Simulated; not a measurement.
# PdHgCl6Cs2, a composed functional: a self-consistent calculation at fixed positions

Program: an electronic-structure code (development build), plane waves with its own PAW datasets. The cell is disordered. It was generated, and needn't be a real material.

## Input

Lengths are in Å, energies in eV and positions fractional. Keys for the starting density, mixing and convergence are left out.

```yaml
crystal:
  lattice:
    - [6.682539, 0.809838, -0.272103]
    - [-0.859865, 6.582848, 0.216753]
    - [0.427425, 0.617933, 7.218924]
  atoms:
    - { symbol: Pd, position: [0.323954, 0.270336, 0.415195] }
    - { symbol: Hg, position: [0.474085, 0.69075, 0.267244] }
    - { symbol: Cl, position: [0.190866, 0.118798, 0.079508] }
    - { symbol: Cl, position: [0.883947, 0.90054, 0.778336] }
    - { symbol: Cs, position: [0.698506, 0.285955, 0.018065] }
    - { symbol: Cs, position: [0.381166, 0.808015, 0.749201] }
    - { symbol: Cl, position: [0.765877, 0.030335, 0.456201] }
    - { symbol: Cl, position: [0.925087, 0.814897, 0.13048] }
    - { symbol: Cl, position: [0.940759, 0.572802, 0.623656] }
    - { symbol: Cl, position: [0.150998, 0.505508, 0.120949] }
kpoints:
  mp_grid: { grid: [3, 3, 3], shift: [0.5, 0.5, 0.0] }
magnetization:
  spin_polarized: false
scf:
  occupations: { method: gaussian, width: 0.2227 }
  lower_state_search: "off"
hamiltonian:
  pseudopotentials: { kind: paw }
  xc: { exchange: { rpbe: 0.41, b88: 0.59 }, correlation: pbe }
basis:
  ecutwfc: 420
```

## Result

- Free energy: -38709.7168 eV per cell, -3870.9717 eV per atom (its zero depends on the PAW datasets)
- Energy extrapolated to zero smearing: -38709.5915 eV per cell
- Valence electrons: 98
- k-points at the start of the run: 14
- Spin: not polarised

Electrons near each atom are the smooth valence density's integral over a sphere (radii in Å: Pd 1.40, Hg 1.40, Cl 1.28, Cs 1.40). The spheres may overlap, only waves up to 11 Å⁻¹ are summed, and the values aren't ionic charges.

| Atom | Electrons |
|---|---|
| Pd 1 | 16.87 |
| Hg 2 | 18.48 |
| Cl 3 | 6.11 |
| Cl 4 | 6.06 |
| Cs 5 | 6.70 |
| Cs 6 | 6.70 |
| Cl 7 | 6.07 |
| Cl 8 | 6.04 |
| Cl 9 | 6.12 |
| Cl 10 | 6.11 |

Long-wave Fourier components of the smooth valence density, as its integral over the cell times exp(-iG·r), in electrons:

| h k l | d, Å | Re | Im |
|---|---|---|---|
| 0 0 1 | 7.211 | -4.39 | -23.3 |
| 1 0 0 | 6.734 | -10.0 | -11.1 |
| 0 1 0 | 6.602 | -1.54 | 6.99 |
| 0 1 1 | 5.159 | -0.25 | 14.6 |
| 1 0 1 | 4.996 | -2.56 | 21.9 |
| 1 0 -1 | 4.850 | 21.8 | -11.4 |
| 1 -1 0 | 4.747 | 14.5 | 11.0 |
| 1 1 0 | 4.682 | -4.56 | 5.11 |
| 0 1 -1 | 4.624 | 2.48 | -2.71 |
| 1 1 1 | 4.116 | 8.51 | -7.11 |
| 1 -1 -1 | 4.075 | -20.6 | 10.8 |
| 1 -1 1 | 3.864 | 4.78 | -16.7 |
| 1 1 -1 | 3.761 | 15.9 | -5.78 |
| 0 0 2 | 3.606 | -5.63 | 0.98 |

This state isn't known to be the ground state.
